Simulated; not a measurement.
# Mn5Cl8, a composed functional: a self-consistent calculation at fixed positions

Program: an electronic-structure code (development build), plane waves with its own PAW datasets. The cell is a known structure type with other elements put in, at an estimated volume. It was generated, and needn't be a real material.

## Input

Lengths are in Å, energies in eV and positions fractional. Keys for the starting density, mixing and convergence are left out.

```yaml
crystal:
  lattice:
    - [0.0, 7.44657439, 0.0]
    - [6.73040712, -3.72328669, 0.0]
    - [2.09768568, 0.0, -5.95339539]
  atoms:
    - { symbol: Mn, position: [0.0, 0.0, 0.5] }
    - { symbol: Mn, position: [0.262, 0.0, 0.0] }
    - { symbol: Mn, position: [0.738, 0.0, 0.0] }
    - { symbol: Mn, position: [0.73, 0.46, 0.338] }
    - { symbol: Mn, position: [0.27, 0.54, 0.662] }
    - { symbol: Cl, position: [0.332, 0.196, 0.606] }
    - { symbol: Cl, position: [0.136, 0.804, 0.394] }
    - { symbol: Cl, position: [0.668, 0.804, 0.394] }
    - { symbol: Cl, position: [0.864, 0.196, 0.606] }
    - { symbol: Cl, position: [0.093, 0.186, 0.095] }
    - { symbol: Cl, position: [0.907, 0.814, 0.905] }
    - { symbol: Cl, position: [0.611, 0.222, 0.075] }
    - { symbol: Cl, position: [0.389, 0.778, 0.925] }
kpoints:
  mp_grid: { grid: [3, 3, 3], shift: [0.0, 0.0, 0.0] }
magnetization:
  spin_polarized: false
scf:
  occupations: { method: tetrahedron }
  lower_state_search: "off"
hamiltonian:
  pseudopotentials: { kind: paw }
  xc:
    exchange: { pbe: { weight: 1.0, kappa: 1.115, mu: 0.102 } }
    correlation: { pbe: { weight: 1.0, beta: 0.0831 } }
basis:
  ecutwfc: 420
```

## Result

- Free energy: -27675.6837 eV per cell, -2128.8987 eV per atom (its zero depends on the PAW datasets)
- Valence electrons: 131
- k-points at the start of the run: 10
- Spin: not polarised

Electrons near each atom are the smooth valence density's integral over a sphere (radii in Å: Mn 1.40, Cl 1.28). The spheres may overlap, only waves up to 11 Å⁻¹ are summed, and the values aren't ionic charges.

| Atom | Electrons |
|---|---|
| Mn 1 | 14.42 |
| Mn 2 | 14.31 |
| Mn 3 | 14.31 |
| Mn 4 | 13.71 |
| Mn 5 | 13.71 |
| Cl 6 | 6.18 |
| Cl 7 | 6.18 |
| Cl 8 | 6.18 |
| Cl 9 | 6.18 |
| Cl 10 | 6.19 |
| Cl 11 | 6.19 |
| Cl 12 | 6.16 |
| Cl 13 | 6.16 |

Long-wave Fourier components of the smooth valence density, as its integral over the cell times exp(-iG·r), in electrons:

| h k l | d, Å | Re | Im |
|---|---|---|---|
| 1 0 0 | 6.423 | 10.9 | 0.00 |
| 1 -1 0 | 6.423 | 10.9 | 0.00 |
| 0 1 0 | 6.348 | 29.3 | 0.00 |
| 0 0 1 | 5.953 | 1.12 | 0.00 |
| 0 1 1 | 5.312 | 22.4 | 0.00 |
| 1 0 1 | 4.786 | 7.63 | 0.00 |
| 1 -1 -1 | 4.786 | 7.63 | 0.00 |
| 1 0 -1 | 4.041 | -34.0 | 0.00 |
| 1 -1 1 | 4.041 | -34.0 | 0.00 |
| 0 1 -1 | 3.763 | 26.1 | 0.00 |
| 2 -1 0 | 3.723 | 12.2 | 0.00 |
| 1 1 0 | 3.679 | 20.6 | 0.00 |
| 1 -2 0 | 3.679 | 20.6 | 0.00 |
| 1 1 1 | 3.635 | -32.9 | 0.00 |

This state isn't known to be the ground state.
